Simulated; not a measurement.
# Ru4F8YPd2Sn, PBE: a self-consistent calculation at fixed positions

Program: an electronic-structure code (development build), plane waves with its own PAW datasets. The cell is a stack of two films. It was generated, and needn't be a real material.

## Input

Lengths are in Å, energies in eV and positions fractional. Keys for the starting density, mixing and convergence are left out.

```yaml
crystal:
  lattice:
    - [4.70909, 5.3e-05, -0.000343]
    - [-5.3e-05, -4.706678, -0.001192]
    - [-0.000641, 0.002229, 8.805662]
  atoms:
    - { symbol: Ru, position: [0.352334, 0.752409, 0.401713] }
    - { symbol: Ru, position: [0.826359, 0.273464, 0.38427] }
    - { symbol: Ru, position: [0.831042, 0.785788, 0.133247] }
    - { symbol: Ru, position: [0.351652, 0.263605, 0.152341] }
    - { symbol: F, position: [0.957424, 0.349098, 0.225318] }
    - { symbol: F, position: [0.229939, 0.890663, 0.057742] }
    - { symbol: F, position: [0.460722, 0.129863, 0.351968] }
    - { symbol: F, position: [0.693378, 0.654399, 0.474825] }
    - { symbol: F, position: [0.748066, 0.171896, 0.062902] }
    - { symbol: F, position: [0.454697, 0.634601, 0.182338] }
    - { symbol: F, position: [0.224094, 0.397175, 0.465311] }
    - { symbol: F, position: [0.939461, 0.864364, 0.336781] }
    - { symbol: "Y", position: [0.071943, 0.736922, 0.681549] }
    - { symbol: Pd, position: [0.618965, 0.72835, 0.844991] }
    - { symbol: Pd, position: [0.102484, 0.214161, 0.846073] }
    - { symbol: Sn, position: [0.602282, 0.238924, 0.686575] }
kpoints:
  mp_grid: { grid: [4, 4, 2], shift: [0.5, 0.0, 0.5] }
magnetization:
  spin_polarized: false
scf:
  occupations: { method: fermi_dirac }
  lower_state_search: "off"
hamiltonian:
  pseudopotentials: { kind: paw }
  xc: pbe
basis:
  ecutwfc: 420
```

## Result

- Free energy: -53778.2778 eV per cell, -3361.1424 eV per atom (its zero depends on the PAW datasets)
- Energy extrapolated to zero smearing: -53778.1088 eV per cell
- Valence electrons: 181
- k-points at the start of the run: 16
- Spin: not polarised

Electrons near each atom are the smooth valence density's integral over a sphere (radii in Å: Ru 1.40, F 0.96, Y 1.40, Pd 1.40, Sn 1.40). The spheres may overlap, only waves up to 11 Å⁻¹ are summed, and the values aren't ionic charges.

| Atom | Electrons |
|---|---|
| Ru 1 | 16.24 |
| Ru 2 | 16.92 |
| Ru 3 | 15.58 |
| Ru 4 | 15.79 |
| F 5 | 7.20 |
| F 6 | 6.76 |
| F 7 | 6.96 |
| F 8 | 6.89 |
| F 9 | 6.77 |
| F 10 | 6.92 |
| F 11 | 6.85 |
| F 12 | 6.86 |
| Y 13 | 9.06 |
| Pd 14 | 17.36 |
| Pd 15 | 17.30 |
| Sn 16 | 12.37 |

Long-wave Fourier components of the smooth valence density, as its integral over the cell times exp(-iG·r), in electrons:

| h k l | d, Å | Re | Im |
|---|---|---|---|
| 0 0 1 | 8.806 | 0.96 | -24.4 |
| 1 0 0 | 4.709 | -4.64 | 6.71 |
| 0 1 0 | 4.707 | 1.44 | -3.37 |
| 0 0 2 | 4.403 | -16.6 | 14.8 |
| 1 0 -1 | 4.153 | 5.37 | 0.02 |
| 1 0 1 | 4.152 | 1.69 | 0.80 |
| 0 1 -1 | 4.152 | 11.7 | -0.52 |
| 0 1 1 | 4.150 | 11.1 | 0.01 |
| 1 -1 0 | 3.329 | 11.5 | 8.08 |
| 1 1 0 | 3.329 | -2.55 | -9.31 |
| 1 0 -2 | 3.216 | -2.06 | -6.24 |
| 0 1 -2 | 3.216 | 0.85 | 6.88 |
| 1 0 2 | 3.216 | -1.02 | -0.77 |
| 0 1 2 | 3.215 | -0.31 | 9.11 |

This state isn't known to be the ground state.
